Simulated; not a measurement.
# Ga2P4H2, a composed functional: a self-consistent calculation at fixed positions

Program: an electronic-structure code (development build), plane waves with its own PAW datasets. The cell is a known structure type with other elements put in, at an estimated volume. It was generated, and needn't be a real material.

## Input

Lengths are in Å, energies in eV and positions fractional. Keys for the starting density, mixing and convergence are left out.

```yaml
crystal:
  lattice:
    - [0.0, 0.0, 5.516023]
    - [3.386348, -3.386348, 2.758012]
    - [3.386348, 3.386348, -2.758012]
  atoms:
    - { symbol: Ga, position: [0.75, 0.5, 0.5] }
    - { symbol: Ga, position: [0.25, 0.5, 0.5] }
    - { symbol: P, position: [0.67, 0.5, 0.84] }
    - { symbol: P, position: [0.17, 0.16, 0.5] }
    - { symbol: P, position: [0.33, 0.5, 0.16] }
    - { symbol: P, position: [0.83, 0.84, 0.5] }
    - { symbol: H, position: [0.25, 0.0, 0.0] }
    - { symbol: H, position: [0.75, 0.0, 0.0] }
kpoints:
  mp_grid: { grid: [4, 4, 4], shift: [0.0, 0.5, 0.5] }
magnetization:
  spin_polarized: false
scf:
  occupations: { method: cold, width: 0.0201 }
  lower_state_search: "off"
hamiltonian:
  pseudopotentials: { kind: paw }
  xc: { exchange: r2scan, correlation: pbesol }
basis:
  ecutwfc: 500
```

## Result

- Free energy: -10657.8588 eV per cell, -1332.2323 eV per atom (its zero depends on the PAW datasets)
- Energy extrapolated to zero smearing: -10657.8588 eV per cell
- Valence electrons: 48
- k-points at the start of the run: 11
- Spin: not polarised

Electrons near each atom are the smooth valence density's integral over a sphere (radii in Å: Ga 1.40, P 1.39, H 0.66). The spheres may overlap, only waves up to 11 Å⁻¹ are summed, and the values aren't ionic charges.

| Atom | Electrons |
|---|---|
| Ga 1 | 13.25 |
| Ga 2 | 13.25 |
| P 3 | 4.57 |
| P 4 | 4.57 |
| P 5 | 4.57 |
| P 6 | 4.57 |
| H 7 | 0.43 |
| H 8 | 0.43 |

Long-wave Fourier components of the smooth valence density, as its integral over the cell times exp(-iG·r), in electrons:

| h k l | d, Å | Re | Im |
|---|---|---|---|
| 0 0 1 | 4.789 | -23.5 | 0.00 |
| 0 1 0 | 4.789 | -23.5 | 0.00 |
| 0 1 -1 | 3.386 | 16.1 | 0.00 |
| 0 1 1 | 3.386 | 16.1 | 0.00 |
| 2 1 -1 | 2.758 | -13.0 | 0.00 |
| 1 1 -2 | 2.655 | -3.77 | 0.00 |
| 1 0 -2 | 2.655 | 3.77 | 0.00 |
| 1 0 1 | 2.655 | -3.77 | 0.00 |
| 1 1 1 | 2.655 | 3.77 | 0.00 |
| 1 2 0 | 2.655 | -3.77 | 0.00 |
| 1 2 -1 | 2.655 | 3.77 | 0.00 |
| 1 -1 0 | 2.655 | 3.77 | 0.00 |
| 1 -1 -1 | 2.655 | -3.77 | 0.00 |
| 0 0 2 | 2.394 | 18.1 | 0.00 |

This state isn't known to be the ground state.
